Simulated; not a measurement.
# F6NaAgCs2, PBE with spin-orbit coupling: a self-consistent calculation at fixed positions

Program: an electronic-structure code (development build), plane waves with its own PAW datasets. The cell is a known structure type with other elements put in, at an estimated volume. It was generated, and needn't be a real material.

## Input

Lengths are in Å, energies in eV and positions fractional. Keys for the starting density, mixing and convergence are left out.

```yaml
crystal:
  lattice:
    - [0.0, 4.558804, 4.558804]
    - [4.558804, 0.0, 4.558804]
    - [4.558804, 4.558804, 0.0]
  atoms:
    - { symbol: F, position: [0.76, 0.24, 0.24] }
    - { symbol: F, position: [0.24, 0.76, 0.24] }
    - { symbol: F, position: [0.24, 0.76, 0.76] }
    - { symbol: F, position: [0.76, 0.24, 0.76] }
    - { symbol: F, position: [0.24, 0.24, 0.76] }
    - { symbol: F, position: [0.76, 0.76, 0.24] }
    - { symbol: Na, position: [0.5, 0.5, 0.5] }
    - { symbol: Ag, position: [0.0, 0.0, 0.0] }
    - { symbol: Cs, position: [0.25, 0.25, 0.25] }
    - { symbol: Cs, position: [0.75, 0.75, 0.75] }
kpoints:
  mp_grid: { grid: [4, 4, 4], shift: [0.0, 0.0, 0.0] }
magnetization:
  noncollinear: true
  spin_orbit: true
scf:
  occupations: { method: cold, width: 0.052 }
hamiltonian:
  pseudopotentials: { kind: paw_fr }
  xc: pbe
basis:
  ecutwfc: 420
```

## Result

- Free energy: -25283.8872 eV per cell, -2528.3887 eV per atom (its zero depends on the PAW datasets)
- Energy extrapolated to zero smearing: -25283.8839 eV per cell
- Valence electrons: 88
- k-points at the start of the run: 8
- Spin: spinor wavefunctions, with every site's spin moment under 0.01 μB

Electrons near each atom are the smooth valence density's integral over a sphere (radii in Å: F 0.96, Na 1.40, Ag 1.40, Cs 1.40). The spheres may overlap, only waves up to 11 Å⁻¹ are summed, and the values aren't ionic charges.

| Atom | Electrons |
|---|---|
| F 1 | 6.62 |
| F 2 | 6.62 |
| F 3 | 6.62 |
| F 4 | 6.62 |
| F 5 | 6.62 |
| F 6 | 6.62 |
| Na 7 | 8.29 |
| Ag 8 | 17.81 |
| Cs 9 | 6.70 |
| Cs 10 | 6.70 |

Long-wave Fourier components of the smooth valence density, as its integral over the cell times exp(-iG·r), in electrons:

| h k l | d, Å | Re | Im |
|---|---|---|---|
| 0 0 1 | 5.264 | 10.8 | 0.00 |
| 0 1 0 | 5.264 | 10.8 | 0.00 |
| 1 0 0 | 5.264 | 10.8 | 0.00 |
| 1 1 1 | 5.264 | 10.8 | 0.00 |
| 0 1 1 | 4.559 | 25.1 | 0.00 |
| 1 0 1 | 4.559 | 25.1 | 0.00 |
| 1 1 0 | 4.559 | 25.1 | 0.00 |
| 0 1 -1 | 3.224 | 15.5 | 0.00 |
| 1 0 -1 | 3.224 | 15.5 | 0.00 |
| 1 1 2 | 3.224 | 15.5 | 0.00 |
| 1 2 1 | 3.224 | 15.5 | 0.00 |
| 1 -1 0 | 3.224 | 15.5 | 0.00 |
| 2 1 1 | 3.224 | 15.5 | 0.00 |
| 1 1 -1 | 2.749 | 4.60 | 0.00 |

A later search on this cell and these settings reached a state 33 meV per atom lower, so the state above isn't the ground state.
